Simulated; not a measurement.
# TlH, a composed functional: a self-consistent calculation at fixed positions

Program: an electronic-structure code (development build), plane waves with its own PAW datasets. The system is an isolated atom, molecule or cluster in a periodic box.

## Input

Lengths are in Å, energies in eV and positions fractional. Keys for the starting density, mixing and convergence are left out.

```yaml
crystal:
  lattice:
    - [11.999859, 0.0, 0.0]
    - [0.0, 11.675394, 0.0]
    - [0.0, 0.0, 11.090771]
  atoms:
    - { symbol: Tl, position: [0.550570671, 0.529943291, 0.506667268], spin: 2.0 }
    - { symbol: H, position: [0.449429329, 0.470056709, 0.493332732], spin: 0.0 }
kpoints:
  mp_grid: { grid: [1, 1, 1], shift: [0.0, 0.0, 0.0] }
magnetization:
  spin_polarized: true
scf:
  occupations: { method: fermi_dirac, width: 0.0832 }
hamiltonian:
  pseudopotentials: { kind: paw }
  xc:
    exchange: { pbe: { weight: 1.0, kappa: 1.049, mu: 0.1157 } }
    correlation: { pbe: { weight: 1.0, beta: 0.0579 } }
basis:
  ecutwfc: 420
```

## Result

- Free energy: -11285.9053 eV per cell, -5642.9527 eV per atom (its zero depends on the PAW datasets)
- Energy extrapolated to zero smearing: -11285.9053 eV per cell
- Valence electrons: 14
- k-points at the start of the run: 1
- Spin: collinear, with every site's spin moment under 0.01 μB

Electrons near each atom are the smooth valence density's integral over a sphere (radii in Å: Tl 1.40, H 0.66). The spheres may overlap, only waves up to 11 Å⁻¹ are summed, and the values aren't ionic charges.

| Atom | Electrons |
|---|---|
| Tl 1 | 11.54 |
| H 2 | 0.89 |

Long-wave Fourier components of the smooth valence density, as its integral over the cell times exp(-iG·r), in electrons:

| h k l | d, Å | Re | Im |
|---|---|---|---|
| 1 0 0 | 12.000 | -12.6 | 3.61 |
| 0 1 0 | 11.675 | -13.1 | 2.17 |
| 0 0 1 | 11.091 | -13.3 | 0.48 |
| 1 1 0 | 8.368 | 10.9 | -5.25 |
| 1 -1 0 | 8.368 | 12.7 | -1.43 |
| 1 0 1 | 8.145 | 11.8 | -3.84 |
| 1 0 -1 | 8.145 | 12.2 | -2.99 |
| 0 1 1 | 8.041 | 12.4 | -2.50 |
| 0 1 -1 | 8.041 | 12.6 | -1.60 |
| 1 1 1 | 6.680 | -10.1 | 5.34 |
| 1 1 -1 | 6.680 | -10.7 | 4.62 |
| 1 -1 1 | 6.680 | -12.1 | 1.79 |
| 1 -1 -1 | 6.680 | -12.2 | 0.92 |
| 2 0 0 | 6.000 | 9.15 | -5.84 |

This state isn't known to be the ground state.
